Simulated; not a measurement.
# Pt6Os2, PBE: a self-consistent calculation at fixed positions

Program: an electronic-structure code (development build), plane waves with its own PAW datasets. The cell is a known structure type with other elements put in, at an estimated volume. It was generated, and needn't be a real material.

## Input

Lengths are in Å, energies in eV and positions fractional. Keys for the starting density, mixing and convergence are left out.

```yaml
crystal:
  lattice:
    - [4.947113, 0.0, 0.0]
    - [0.0, 4.947113, 0.0]
    - [0.0, 0.0, 4.947113]
  atoms:
    - { symbol: Pt, position: [0.25, 0.0, 0.5] }
    - { symbol: Pt, position: [0.5, 0.75, 0.0] }
    - { symbol: Pt, position: [0.75, 0.0, 0.5] }
    - { symbol: Pt, position: [0.5, 0.25, 0.0] }
    - { symbol: Pt, position: [0.0, 0.5, 0.75] }
    - { symbol: Pt, position: [0.0, 0.5, 0.25] }
    - { symbol: Os, position: [0.0, 0.0, 0.0] }
    - { symbol: Os, position: [0.5, 0.5, 0.5] }
kpoints:
  mp_grid: { grid: [4, 4, 4], shift: [0.0, 0.0, 0.0] }
magnetization:
  spin_polarized: false
scf:
  occupations: { method: fermi_dirac }
  lower_state_search: "off"
hamiltonian:
  pseudopotentials: { kind: paw }
  xc: pbe
basis:
  ecutwfc: 420
```

## Result

- Free energy: -97903.7799 eV per cell, -12237.9725 eV per atom (its zero depends on the PAW datasets)
- Energy extrapolated to zero smearing: -97903.5505 eV per cell
- Valence electrons: 140
- k-points at the start of the run: 10
- Spin: not polarised

Electrons near each atom are the smooth valence density's integral over a sphere (radii in Å: Pt 1.40, Os 1.40). The spheres may overlap, only waves up to 11 Å⁻¹ are summed, and the values aren't ionic charges.

| Atom | Electrons |
|---|---|
| Pt 1 | 17.23 |
| Pt 2 | 17.23 |
| Pt 3 | 17.23 |
| Pt 4 | 17.23 |
| Pt 5 | 17.23 |
| Pt 6 | 17.23 |
| Os 7 | 14.78 |
| Os 8 | 14.78 |

Long-wave Fourier components of the smooth valence density, as its integral over the cell times exp(-iG·r), in electrons:

| h k l | d, Å | Re | Im |
|---|---|---|---|
| 0 1 1 | 3.498 | -3.80 | 0.00 |
| 0 1 -1 | 3.498 | -3.80 | 0.00 |
| 1 0 1 | 3.498 | -3.80 | 0.00 |
| 1 0 -1 | 3.498 | -3.80 | 0.00 |
| 1 1 0 | 3.498 | -3.80 | 0.00 |
| 1 -1 0 | 3.498 | -3.80 | 0.00 |
| 0 0 2 | 2.474 | 31.7 | 0.00 |
| 0 2 0 | 2.474 | 31.7 | 0.00 |
| 2 0 0 | 2.474 | 31.7 | 0.00 |
| 0 1 2 | 2.212 | 30.1 | 0.00 |
| 0 1 -2 | 2.212 | 30.1 | 0.00 |
| 0 2 1 | 2.212 | -30.1 | 0.00 |
| 0 2 -1 | 2.212 | -30.1 | 0.00 |
| 1 0 2 | 2.212 | -30.1 | 0.00 |

This state isn't known to be the ground state.
